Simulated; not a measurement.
# SnPd2Sc, PBE: a self-consistent calculation at fixed positions

Program: an electronic-structure code (development build), plane waves with its own PAW datasets. The cell is strained, with displaced atoms. It was generated, and needn't be a real material.

## Input

Lengths are in Å, energies in eV and positions fractional. Keys for the starting density, mixing and convergence are left out.

```yaml
crystal:
  lattice:
    - [-0.036341, 3.169805, 3.226585]
    - [3.277101, -0.080472, 3.270717]
    - [3.274907, 3.211743, -0.078279]
  atoms:
    - { symbol: Sn, position: [0.510005, 0.49008, 0.505776] }
    - { symbol: Pd, position: [0.265271, 0.250879, 0.234809] }
    - { symbol: Pd, position: [0.733749, 0.767606, 0.759416] }
    - { symbol: Sc, position: [0.99733, 0.998792, 0.983189] }
kpoints:
  mp_grid: { grid: [5, 5, 5], shift: [0.5, 0.0, 0.5] }
magnetization:
  spin_polarized: false
scf:
  occupations: { method: fermi_dirac, width: 0.021 }
  lower_state_search: "off"
hamiltonian:
  pseudopotentials: { kind: paw }
  xc: pbe
basis:
  ecutwfc: 420
```

## Result

- Free energy: -22109.0688 eV per cell, -5527.2672 eV per atom (its zero depends on the PAW datasets)
- Energy extrapolated to zero smearing: -22109.0672 eV per cell
- Valence electrons: 61
- k-points at the start of the run: 63
- Spin: not polarised

Electrons near each atom are the smooth valence density's integral over a sphere (radii in Å: Sn 1.40, Pd 1.40, Sc 1.40). The spheres may overlap, only waves up to 11 Å⁻¹ are summed, and the values aren't ionic charges.

| Atom | Electrons |
|---|---|
| Sn 1 | 12.38 |
| Pd 2 | 17.39 |
| Pd 3 | 17.40 |
| Sc 4 | 9.63 |

Long-wave Fourier components of the smooth valence density, as the integral over the cell of the density times exp(-iG·r), in electrons:

| h k l | d, Å | Re | Im |
|---|---|---|---|
| 0 1 0 | 3.826 | -0.75 | -0.63 |
| 0 0 1 | 3.822 | -0.13 | 1.19 |
| 1 0 0 | 3.756 | -4.86 | 0.72 |
| 1 1 1 | 3.701 | -3.06 | 1.35 |
| 0 1 1 | 3.294 | -9.23 | 2.01 |
| 1 1 0 | 3.286 | -9.34 | 1.55 |
| 1 0 1 | 3.229 | -9.41 | -0.56 |
| 0 1 -1 | 2.348 | 29.5 | -1.26 |
| 1 0 -1 | 2.339 | 29.2 | -0.87 |
| 1 -1 0 | 2.320 | 28.9 | 0.36 |
| 1 2 1 | 2.314 | 28.9 | -0.89 |
| 1 1 2 | 2.292 | 28.5 | 0.34 |
| 2 1 1 | 2.261 | 28.1 | -0.51 |
| 1 1 -1 | 2.003 | -2.96 | -0.38 |

This state isn't known to be the ground state.
